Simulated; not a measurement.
# Ba4F8, PBE: a self-consistent calculation at fixed positions

Program: an electronic-structure code (development build), plane waves with its own PAW datasets. The cell is a slab in vacuum. It was generated, and needn't be a real material.

## Input

Lengths are in Å, energies in eV and positions fractional. Keys for the starting density, mixing and convergence are left out.

```yaml
crystal:
  lattice:
    - [4.328524, 0.0, 0.0]
    - [-2.163008, 3.739162, 0.0]
    - [0.0, 0.0, 21.918978]
  atoms:
    - { symbol: Ba, position: [0.044221, 0.976956, 0.019513] }
    - { symbol: Ba, position: [0.328896, 0.579961, 0.196522] }
    - { symbol: Ba, position: [0.672807, 0.256373, 0.33733] }
    - { symbol: Ba, position: [0.056614, 0.905874, 0.498054] }
    - { symbol: F, position: [0.341369, 0.597176, 0.070901] }
    - { symbol: F, position: [0.69044, 0.300227, 0.224987] }
    - { symbol: F, position: [0.046102, 0.955118, 0.383484] }
    - { symbol: F, position: [0.347465, 0.581767, 0.543479] }
    - { symbol: F, position: [0.961472, 0.882368, 0.141039] }
    - { symbol: F, position: [0.378515, 0.624824, 0.306614] }
    - { symbol: F, position: [0.644404, 0.255135, 0.464302] }
    - { symbol: F, position: [0.049094, 0.98592, 0.622513] }
kpoints:
  mp_grid: { grid: [5, 5, 1], shift: [0.0, 0.5, 0.0] }
magnetization:
  spin_polarized: false
scf:
  occupations: { method: fermi_dirac }
  lower_state_search: "off"
hamiltonian:
  pseudopotentials: { kind: paw }
  xc: pbe
basis:
  ecutwfc: 420
```

## Result

- Free energy: -30281.1738 eV per cell, -2523.4312 eV per atom (its zero depends on the PAW datasets)
- Energy extrapolated to zero smearing: -30281.0416 eV per cell
- Valence electrons: 96
- k-points at the start of the run: 13
- Spin: not polarised

Electrons near each atom are the smooth valence density's integral over a sphere (radii in Å: Ba 1.40, F 0.96). The spheres may overlap, only waves up to 11 Å⁻¹ are summed, and the values aren't ionic charges.

| Atom | Electrons |
|---|---|
| Ba 1 | 7.31 |
| Ba 2 | 7.43 |
| Ba 3 | 7.43 |
| Ba 4 | 7.44 |
| F 5 | 6.68 |
| F 6 | 6.75 |
| F 7 | 6.71 |
| F 8 | 6.62 |
| F 9 | 6.69 |
| F 10 | 6.75 |
| F 11 | 6.73 |
| F 12 | 6.42 |

Long-wave Fourier components of the smooth valence density, as its integral over the cell times exp(-iG·r), in electrons:

| h k l | d, Å | Re | Im |
|---|---|---|---|
| 0 0 1 | 21.919 | -16.5 | -40.0 |
| 0 0 2 | 10.960 | 10.8 | -10.2 |
| 0 0 3 | 7.306 | -2.35 | 0.12 |
| 0 0 4 | 5.480 | 3.33 | -7.94 |
| 0 0 5 | 4.384 | 1.22 | -0.28 |
| 1 0 0 | 3.747 | 4.77 | -8.82 |
| 1 -1 0 | 3.746 | 10.0 | -1.54 |
| 0 1 0 | 3.739 | 3.86 | 6.10 |
| 1 0 1 | 3.693 | 3.46 | 4.67 |
| 1 0 -1 | 3.693 | -1.66 | -8.34 |
| 1 -1 1 | 3.692 | 3.47 | 12.9 |
| 1 -1 -1 | 3.692 | 0.86 | 2.79 |
| 0 1 1 | 3.686 | -4.61 | 12.9 |
| 0 1 -1 | 3.686 | -4.26 | -0.89 |

This state isn't known to be the ground state.
